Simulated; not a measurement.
# Ni5Si2, PBE: a self-consistent calculation at fixed positions

Program: an electronic-structure code (development build), plane waves with its own PAW datasets. The cell is a crystal's, with a point defect. It was generated, and needn't be a real material.

## Input

Lengths are in Å, energies in eV and positions fractional. Keys for the starting density, mixing and convergence are left out.

```yaml
crystal:
  lattice:
    - [3.429367, 0.003702, -3.568425]
    - [0.03781, 3.461185, 0.034108]
    - [3.483549, 0.071919, 3.622607]
  atoms:
    - { symbol: Ni, position: [0.254544, 0.559571, 0.766593] }
    - { symbol: Ni, position: [0.678494, 0.418856, 0.224284] }
    - { symbol: Ni, position: [0.485261, 0.955773, 0.01917] }
    - { symbol: Ni, position: [0.228598, 0.465651, 0.215113] }
    - { symbol: Ni, position: [0.708735, 0.493916, 0.736621] }
    - { symbol: Si, position: [0.013296, 0.029757, 0.943127] }
    - { symbol: Si, position: [0.502981, 0.029548, 0.475657] }
kpoints:
  mp_grid: { grid: [4, 5, 4], shift: [0.0, 0.5, 0.5] }
magnetization:
  spin_polarized: false
scf:
  occupations: { method: fermi_dirac }
  lower_state_search: "off"
hamiltonian:
  pseudopotentials: { kind: paw }
  xc: pbe
basis:
  ecutwfc: 420
```

## Result

- Free energy: -30470.0566 eV per cell, -4352.8652 eV per atom (its zero depends on the PAW datasets)
- Energy extrapolated to zero smearing: -30469.9864 eV per cell
- Valence electrons: 98
- k-points at the start of the run: 40
- Spin: not polarised

Electrons near each atom are the smooth valence density's integral over a sphere (radii in Å: Ni 1.38, Si 1.40). The spheres may overlap, only waves up to 11 Å⁻¹ are summed, and the values aren't ionic charges.

| Atom | Electrons |
|---|---|
| Ni 1 | 18.19 |
| Ni 2 | 18.32 |
| Ni 3 | 18.51 |
| Ni 4 | 18.07 |
| Ni 5 | 18.02 |
| Si 6 | 3.69 |
| Si 7 | 3.95 |

Long-wave Fourier components of the smooth valence density, as its integral over the cell times exp(-iG·r), in electrons:

| h k l | d, Å | Re | Im |
|---|---|---|---|
| 0 0 1 | 5.020 | 22.3 | -1.00 |
| 1 0 0 | 4.945 | -25.4 | -3.63 |
| 1 0 -1 | 3.595 | -11.1 | -8.18 |
| 0 1 0 | 3.460 | -37.8 | -2.09 |
| 1 0 1 | 3.455 | -12.6 | -2.54 |
| 0 1 1 | 2.888 | -5.42 | -0.30 |
| 1 1 0 | 2.838 | 3.13 | -0.45 |
| 1 -1 0 | 2.832 | -14.3 | 1.86 |
| 0 1 -1 | 2.811 | 20.7 | 5.33 |
| 1 -1 -1 | 2.517 | -12.2 | 5.41 |
| 0 0 2 | 2.510 | -34.2 | -11.0 |
| 2 0 0 | 2.473 | -29.1 | -16.1 |
| 1 1 1 | 2.472 | -5.24 | 3.05 |
| 1 1 -1 | 2.469 | -13.9 | -5.29 |

This state isn't known to be the ground state.
